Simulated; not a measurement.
# Au4Pt4Hg4, r2SCAN: a self-consistent calculation at fixed positions

Program: an electronic-structure code (development build), plane waves with its own PAW datasets. The cell is a known structure type with other elements put in, at an estimated volume, with no exact symmetry. It was generated, and needn't be a real material.

## Input

Lengths are in Å, energies in eV and positions fractional. Keys for the starting density, mixing and convergence are left out.

```yaml
crystal:
  lattice:
    - [2.13590326, 3.67861514, -0.01483268]
    - [-2.11329276, 3.66556125, -0.00712926]
    - [-0.0273858, -0.04507722, 15.19074217]
  atoms:
    - { symbol: Au, position: [0.346935, 0.319128, 0.143658] }
    - { symbol: Au, position: [0.672798, 0.687317, 0.642841] }
    - { symbol: Au, position: [0.337133, 0.33965, 0.353153] }
    - { symbol: Au, position: [0.661567, 0.679354, 0.8542] }
    - { symbol: Pt, position: [0.990062, 0.99379, 0.997072] }
    - { symbol: Pt, position: [0.011866, 0.989355, 0.50122] }
    - { symbol: Hg, position: [0.310871, 0.360635, 0.607839] }
    - { symbol: Hg, position: [0.662052, 0.672548, 0.114907] }
    - { symbol: Hg, position: [0.319978, 0.355437, 0.888446] }
    - { symbol: Hg, position: [0.65483, 0.670344, 0.390732] }
    - { symbol: Pt, position: [0.987247, 0.020153, 0.250964] }
    - { symbol: Pt, position: [0.006193, 0.00214, 0.750543] }
kpoints:
  mp_grid: { grid: [5, 5, 2], shift: [0.0, 0.0, 0.5] }
magnetization:
  spin_polarized: false
scf:
  occupations: { method: fermi_dirac }
  lower_state_search: "off"
hamiltonian:
  pseudopotentials: { kind: paw }
  xc: r2scan
basis:
  ecutwfc: 500
```

## Result

- Free energy: -158106.2950 eV per cell, -13175.5246 eV per atom (its zero depends on the PAW datasets)
- Energy extrapolated to zero smearing: -158106.2117 eV per cell
- Valence electrons: 228
- k-points at the start of the run: 25
- Spin: not polarised

Electrons near each atom are the smooth valence density's integral over a sphere (radii in Å: Au 1.40, Pt 1.40, Hg 1.40). The spheres may overlap, only waves up to 11 Å⁻¹ are summed, and the values aren't ionic charges.

| Atom | Electrons |
|---|---|
| Au 1 | 18.09 |
| Au 2 | 18.06 |
| Au 3 | 18.05 |
| Au 4 | 18.06 |
| Pt 5 | 16.72 |
| Pt 6 | 16.75 |
| Hg 7 | 18.87 |
| Hg 8 | 18.88 |
| Hg 9 | 18.86 |
| Hg 10 | 18.84 |
| Pt 11 | 16.77 |
| Pt 12 | 16.76 |

Long-wave Fourier components of the smooth valence density, as its integral over the cell times exp(-iG·r), in electrons:

| h k l | d, Å | Re | Im |
|---|---|---|---|
| 0 0 1 | 15.191 | -0.77 | -0.12 |
| 0 0 2 | 7.595 | -4.24 | 0.29 |
| 0 0 3 | 5.064 | -2.42 | 2.45 |
| 0 0 4 | 3.798 | -51.6 | -1.12 |
| 1 0 0 | 3.688 | -4.65 | -1.04 |
| 1 1 0 | 3.672 | -5.18 | 2.27 |
| 0 1 0 | 3.668 | -4.89 | 3.53 |
| 1 0 -1 | 3.589 | 1.77 | -2.43 |
| 1 0 1 | 3.579 | -3.52 | 6.02 |
| 1 1 -1 | 3.574 | -3.50 | 2.97 |
| 0 1 1 | 3.566 | -7.87 | -2.31 |
| 0 1 -1 | 3.566 | 10.3 | -1.01 |
| 1 1 1 | 3.564 | 3.81 | -0.18 |
| 1 0 -2 | 3.325 | 1.03 | -0.98 |

This state isn't known to be the ground state.
